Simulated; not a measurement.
# NaBr6YCs2, PBE: a self-consistent calculation at fixed positions

Program: an electronic-structure code (development build), plane waves with its own PAW datasets. The cell is a slab in vacuum. It was generated, and needn't be a real material.

## Input

Lengths are in Å, energies in eV and positions fractional. Keys for the starting density, mixing and convergence are left out.

```yaml
crystal:
  lattice:
    - [8.10545, 0.0, 0.0]
    - [4.056764, 7.090738, 0.0]
    - [0.0, 0.0, 14.529868]
  atoms:
    - { symbol: Na, position: [0.552252, 0.547543, 0.045617] }
    - { symbol: Br, position: [0.061461, 0.561589, 0.401083] }
    - { symbol: Br, position: [0.529319, 0.067297, 0.404278] }
    - { symbol: Br, position: [0.381774, 0.884489, 0.17317] }
    - { symbol: Br, position: [0.887244, 0.369666, 0.183788] }
    - { symbol: Br, position: [0.399608, 0.355524, 0.171662] }
    - { symbol: Br, position: [0.034334, 0.059545, 0.401331] }
    - { symbol: "Y", position: [0.203412, 0.223285, 0.287058] }
    - { symbol: Cs, position: [0.545591, 0.568641, 0.395661] }
    - { symbol: Cs, position: [0.875687, 0.878833, 0.173559] }
kpoints:
  mp_grid: { grid: [3, 3, 1], shift: [0.0, 0.0, 0.0] }
magnetization:
  spin_polarized: false
scf:
  occupations: { method: fermi_dirac }
  lower_state_search: "off"
hamiltonian:
  pseudopotentials: { kind: paw }
  xc: pbe
basis:
  ecutwfc: 420
```

## Result

- Free energy: -33392.4468 eV per cell, -3339.2447 eV per atom (its zero depends on the PAW datasets)
- Energy extrapolated to zero smearing: -33392.4468 eV per cell
- Valence electrons: 80
- k-points at the start of the run: 5
- Spin: not polarised

Electrons near each atom are the smooth valence density's integral over a sphere (radii in Å: Na 1.40, Br 1.40, Y 1.40, Cs 1.40). The spheres may overlap, only waves up to 11 Å⁻¹ are summed, and the values aren't ionic charges.

| Atom | Electrons |
|---|---|
| Na 1 | 8.10 |
| Br 2 | 6.05 |
| Br 3 | 6.06 |
| Br 4 | 6.09 |
| Br 5 | 6.13 |
| Br 6 | 6.09 |
| Br 7 | 6.06 |
| Y 8 | 8.72 |
| Cs 9 | 6.67 |
| Cs 10 | 6.66 |

Long-wave Fourier components of the smooth valence density, as its integral over the cell times exp(-iG·r), in electrons:

| h k l | d, Å | Re | Im |
|---|---|---|---|
| 0 0 1 | 14.530 | -4.78 | -55.5 |
| 0 0 2 | 7.265 | -8.48 | 3.22 |
| 0 1 0 | 7.091 | -5.12 | -6.59 |
| 1 1 0 | 7.039 | -1.28 | -8.03 |
| 1 0 0 | 7.035 | -5.88 | -5.58 |
| 0 1 1 | 6.372 | -14.2 | 4.08 |
| 0 1 -1 | 6.372 | 1.38 | 3.79 |
| 1 1 1 | 6.335 | 2.36 | 2.55 |
| 1 1 -1 | 6.335 | 12.1 | -8.27 |
| 1 0 1 | 6.332 | -14.0 | 5.17 |
| 1 0 -1 | 6.332 | -0.87 | 4.80 |
| 0 1 2 | 5.074 | -3.08 | 11.8 |
| 0 1 -2 | 5.074 | -11.4 | 6.39 |
| 1 1 2 | 5.055 | 11.5 | -5.55 |

This state isn't known to be the ground state.
